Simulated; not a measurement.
# PH3I, BLYP: a self-consistent calculation at fixed positions

Program: an electronic-structure code (development build), plane waves with its own PAW datasets. The system is an isolated atom, molecule or cluster in a periodic box.

## Input

Lengths are in Å, energies in eV and positions fractional. Keys for the starting density, mixing and convergence are left out.

```yaml
crystal:
  lattice:
    - [11.009576, 0.0, 0.0]
    - [0.0, 11.009576, 0.0]
    - [0.0, 0.0, 11.009576]
  atoms:
    - { symbol: P, position: [0.5, 0.5, 0.5] }
    - { symbol: H, position: [0.566661931, 0.566661931, 0.566661931] }
    - { symbol: H, position: [0.566661931, 0.433338069, 0.433338069] }
    - { symbol: H, position: [0.433338069, 0.566661931, 0.433338069] }
    - { symbol: I, position: [0.372888342, 0.372888342, 0.627111658] }
kpoints:
  mp_grid: { grid: [1, 1, 1], shift: [0.0, 0.0, 0.0] }
magnetization:
  spin_polarized: false
scf:
  occupations: { method: fermi_dirac }
  lower_state_search: "off"
hamiltonian:
  pseudopotentials: { kind: paw }
  xc: blyp
basis:
  ecutwfc: 420
```

## Result

- Free energy: -8336.0239 eV per cell, -1667.2048 eV per atom (its zero depends on the PAW datasets)
- Energy extrapolated to zero smearing: -8335.9546 eV per cell
- Valence electrons: 25
- k-points at the start of the run: 1
- Spin: not polarised

Electrons near each atom are the smooth valence density's integral over a sphere (radii in Å: P 1.39, H 0.66, I 1.40). The spheres may overlap, only waves up to 11 Å⁻¹ are summed, and the values aren't ionic charges.

| Atom | Electrons |
|---|---|
| P 1 | 5.65 |
| H 2 | 0.86 |
| H 3 | 0.86 |
| H 4 | 0.86 |
| I 5 | 15.14 |

Long-wave Fourier components of the smooth valence density, as its integral over the cell times exp(-iG·r), in electrons:

| h k l | d, Å | Re | Im |
|---|---|---|---|
| 0 0 1 | 11.010 | -18.5 | 11.4 |
| 0 1 0 | 11.010 | -18.5 | -11.4 |
| 1 0 0 | 11.010 | -18.5 | -11.4 |
| 0 1 1 | 7.785 | 22.0 | 0.00 |
| 0 1 -1 | 7.785 | 6.08 | 14.9 |
| 1 0 1 | 7.785 | 22.0 | 0.00 |
| 1 0 -1 | 7.785 | 6.08 | 14.9 |
| 1 1 0 | 7.785 | 6.08 | 14.9 |
| 1 -1 0 | 7.785 | 22.0 | 0.00 |
| 1 1 1 | 6.356 | -16.2 | -10.6 |
| 1 1 -1 | 6.356 | 4.93 | -9.06 |
| 1 -1 1 | 6.356 | -16.2 | 10.6 |
| 1 -1 -1 | 6.356 | -16.2 | -10.6 |
| 0 0 2 | 5.505 | 4.92 | -13.6 |

This state isn't known to be the ground state.
